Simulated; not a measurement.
# Mg2I4Co, r2SCAN: a self-consistent calculation at fixed positions

Program: an electronic-structure code (development build), plane waves with its own PAW datasets. The cell is a crystal's, with a point defect. It was generated, and needn't be a real material.

## Input

Lengths are in Å, energies in eV and positions fractional. Keys for the starting density, mixing and convergence are left out.

```yaml
crystal:
  lattice:
    - [6.219701, 3.595756, 0.048214]
    - [-2.071452, 3.59267, -0.000974]
    - [0.04063, 0.0216, 6.931237]
  atoms:
    - { symbol: Mg, position: [0.020198, 0.016038, 0.025007] }
    - { symbol: Mg, position: [0.467842, 0.532324, 0.022167] }
    - { symbol: I, position: [0.148179, 0.511157, 0.750452] }
    - { symbol: I, position: [0.677364, 0.022285, 0.763974] }
    - { symbol: I, position: [0.335233, 0.018991, 0.244735] }
    - { symbol: I, position: [0.839983, 0.548742, 0.223404] }
    - { symbol: Co, position: [0.544475, 0.558687, 0.552599] }
kpoints:
  mp_grid: { grid: [3, 4, 3], shift: [0.0, 0.0, 0.0] }
magnetization:
  spin_polarized: false
scf:
  occupations: { method: methfessel_paxton, width: 0.2989 }
  lower_state_search: "off"
hamiltonian:
  pseudopotentials: { kind: paw }
  xc: r2scan
basis:
  ecutwfc: 500
```

## Result

- Free energy: -39098.1984 eV per cell, -5585.4569 eV per atom (its zero depends on the PAW datasets)
- Energy extrapolated to zero smearing: -39098.1825 eV per cell
- Valence electrons: 105
- k-points at the start of the run: 19
- Spin: not polarised

Electrons near each atom are the smooth valence density's integral over a sphere (radii in Å: Mg 1.40, I 1.40, Co 1.39). The spheres may overlap, only waves up to 11 Å⁻¹ are summed, and the values aren't ionic charges.

| Atom | Electrons |
|---|---|
| Mg 1 | 8.90 |
| Mg 2 | 8.82 |
| I 3 | 15.12 |
| I 4 | 15.15 |
| I 5 | 15.19 |
| I 6 | 15.17 |
| Co 7 | 16.18 |

Long-wave Fourier components of the smooth valence density, as its integral over the cell times exp(-iG·r), in electrons:

| h k l | d, Å | Re | Im |
|---|---|---|---|
| 1 0 0 | 7.184 | -12.5 | 2.72 |
| 0 0 1 | 6.931 | 7.13 | 2.81 |
| 1 0 1 | 5.021 | 11.0 | -7.10 |
| 1 0 -1 | 4.955 | 17.6 | -1.09 |
| 0 1 0 | 4.147 | -12.9 | 7.47 |
| 1 1 0 | 3.593 | -0.05 | -5.90 |
| 2 0 0 | 3.592 | 4.92 | -5.80 |
| 1 -1 0 | 3.590 | 6.36 | 0.55 |
| 0 1 -1 | 3.559 | 10.3 | 1.56 |
| 0 1 1 | 3.558 | 13.0 | -8.57 |
| 0 0 2 | 3.465 | -19.6 | -15.1 |
| 2 0 1 | 3.207 | 41.4 | 10.4 |
| 1 1 1 | 3.198 | -29.6 | 12.2 |
| 1 -1 1 | 3.197 | -36.6 | -3.43 |

This state isn't known to be the ground state.
